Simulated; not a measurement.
# Cu2N2Br2, HSE06: a self-consistent calculation at fixed positions

Program: an electronic-structure code (development build), plane waves with its own PAW datasets. The cell is a known structure type with other elements put in, at an estimated volume. It was generated, and needn't be a real material.

## Input

Lengths are in Å, energies in eV and positions fractional. Keys for the starting density, mixing and convergence are left out.

```yaml
crystal:
  lattice:
    - [3.914628, 0.0, 0.0]
    - [0.0, 3.338449, 0.0]
    - [0.0, 0.0, 8.30575]
  atoms:
    - { symbol: Cu, position: [0.0, 0.5, 0.08], spin: 1.0 }
    - { symbol: Cu, position: [0.5, 0.0, 0.92], spin: -1.0 }
    - { symbol: "N", position: [0.0, 0.0, 0.95] }
    - { symbol: "N", position: [0.5, 0.5, 0.05] }
    - { symbol: Br, position: [0.0, 0.0, 0.33] }
    - { symbol: Br, position: [0.5, 0.5, 0.67] }
kpoints:
  mp_grid: { grid: [5, 5, 2], shift: [0, 0, 0] }
magnetization:
  spin_polarized: true
scf:
  occupations: { method: fermi_dirac }
hamiltonian:
  pseudopotentials: { kind: paw }
  xc: hse06
basis:
  ecutwfc: 420
```

## Result

- Free energy: -19579.4987 eV per cell, -3263.2498 eV per atom (its zero depends on the PAW datasets)
- Energy extrapolated to zero smearing: -19579.4787 eV per cell
- Valence electrons: 62
- k-points at the start of the run: 18
- Spin: collinear
- Total spin moment of the cell: about 0.0 μB

Electrons near each atom are the smooth valence density's integral over a sphere (radii in Å: Cu 1.40, N 1.02, Br 1.40). The spheres may overlap, only waves up to 11 Å⁻¹ are summed, and the values aren't ionic charges. The spin moments are the program's own, from other spheres that don't overlap.

| Atom | Electrons | Spin moment, μB |
|---|---|---|
| Cu 1 | 19.06 | 0.00 |
| Cu 2 | 19.06 | 0.00 |
| N 3 | 4.62 | 0.83 |
| N 4 | 4.62 | -0.83 |
| Br 5 | 5.94 | -0.03 |
| Br 6 | 5.94 | 0.03 |

Long-wave Fourier components of the smooth valence density, as its integral over the cell times exp(-iG·r), in electrons:

| h k l | d, Å | Re | Im |
|---|---|---|---|
| 0 0 1 | 8.306 | 34.8 | 0.00 |
| 0 0 2 | 4.153 | 19.1 | 0.00 |
| 1 0 1 | 3.541 | 0.00 | -18.9 |
| 1 0 -1 | 3.541 | 0.00 | 18.9 |
| 0 1 1 | 3.098 | 0.00 | 10.9 |
| 0 1 -1 | 3.098 | 0.00 | -10.9 |
| 1 0 2 | 2.849 | 0.00 | -16.0 |
| 1 0 -2 | 2.849 | 0.00 | 16.0 |
| 0 0 3 | 2.769 | 10.3 | 0.00 |
| 0 1 2 | 2.602 | 0.00 | 29.6 |
| 0 1 -2 | 2.602 | 0.00 | -29.6 |
| 1 1 0 | 2.540 | -17.2 | 0.00 |
| 1 -1 0 | 2.540 | -17.2 | 0.00 |
| 1 1 1 | 2.429 | -19.3 | 0.00 |

This state isn't known to be the ground state.
